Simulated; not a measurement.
# Dy8Pt2, PBE: a self-consistent calculation at fixed positions

Program: an electronic-structure code (development build), plane waves with its own PAW datasets. The cell is a known structure type with other elements put in, at an estimated volume. It was generated, and needn't be a real material.

## Input

Lengths are in Å, energies in eV and positions fractional. Keys for the starting density, mixing and convergence are left out.

```yaml
crystal:
  lattice:
    - [-4.36253326, 4.36253326, 4.00982605]
    - [4.36253326, -4.36253326, 4.00982605]
    - [4.36253326, 4.36253326, -4.00982605]
  atoms:
    - { symbol: Dy, position: [0.2351, 0.9308, 0.3043], spin: 5.0 }
    - { symbol: Dy, position: [0.6808, 0.8765, 0.1957], spin: -5.0 }
    - { symbol: Dy, position: [0.6265, 0.9308, 0.6957], spin: 5.0 }
    - { symbol: Dy, position: [0.6808, 0.4851, 0.8043], spin: -5.0 }
    - { symbol: Dy, position: [0.5149, 0.3192, 0.1957], spin: 5.0 }
    - { symbol: Dy, position: [0.0692, 0.7649, 0.6957], spin: -5.0 }
    - { symbol: Dy, position: [0.1235, 0.3192, 0.8043], spin: 5.0 }
    - { symbol: Dy, position: [0.0692, 0.3735, 0.3043], spin: -5.0 }
    - { symbol: Pt, position: [0.0, 0.0, 0.0] }
    - { symbol: Pt, position: [0.75, 0.25, 0.5] }
kpoints:
  mp_grid: { grid: [3, 3, 3], shift: [0.5, 0.5, 0.5] }
magnetization:
  spin_polarized: true
scf:
  occupations: { method: fermi_dirac }
hamiltonian:
  pseudopotentials: { kind: paw }
  xc: pbe
basis:
  ecutwfc: 420
```

## Result

- Free energy: -109893.7553 eV per cell, -10989.3755 eV per atom (its zero depends on the PAW datasets)
- Energy extrapolated to zero smearing: -109893.1173 eV per cell
- Valence electrons: 196
- k-points at the start of the run: 8
- Spin: collinear
- Total spin moment of the cell: about 0.0 μB

Electrons near each atom are the smooth valence density's integral over a sphere (radii in Å: Dy 1.40, Pt 1.40). The spheres may overlap, only waves up to 11 Å⁻¹ are summed, and the values aren't ionic charges. The spin moments are the program's own, from other spheres that don't overlap.

| Atom | Electrons | Spin moment, μB |
|---|---|---|
| Dy 1 | 17.86 | 4.58 |
| Dy 2 | 17.86 | -4.58 |
| Dy 3 | 17.86 | 4.58 |
| Dy 4 | 17.86 | -4.58 |
| Dy 5 | 17.86 | 4.58 |
| Dy 6 | 17.86 | -4.58 |
| Dy 7 | 17.86 | 4.58 |
| Dy 8 | 17.86 | -4.58 |
| Pt 9 | 17.22 | 0.00 |
| Pt 10 | 17.22 | 0.00 |

Long-wave Fourier components of the smooth valence density, as its integral over the cell times exp(-iG·r), in electrons:

| h k l | d, Å | Re | Im |
|---|---|---|---|
| 0 1 0 | 5.904 | 17.2 | -17.2 |
| 0 1 -1 | 5.904 | 17.2 | 17.2 |
| 1 0 0 | 5.904 | 17.2 | 17.2 |
| 1 0 -1 | 5.904 | 17.2 | -17.2 |
| 1 -1 1 | 4.362 | 42.2 | 0.00 |
| 1 -1 -1 | 4.362 | 42.2 | 0.00 |
| 0 1 1 | 3.509 | -10.5 | -10.5 |
| 0 1 -2 | 3.509 | -10.5 | 10.5 |
| 1 0 1 | 3.509 | -10.5 | 10.5 |
| 1 0 -2 | 3.509 | -10.5 | -10.5 |
| 1 -2 0 | 3.509 | -10.5 | 10.5 |
| 1 -2 1 | 3.509 | -10.5 | -10.5 |
| 2 -1 0 | 3.509 | -10.5 | 10.5 |
| 2 -1 -1 | 3.509 | -10.5 | -10.5 |

A later search on this cell and these settings reached a state 1.2 meV per atom lower, so the state above isn't the ground state. An open f shell has many self-consistent states, and a run often ends in a higher one.
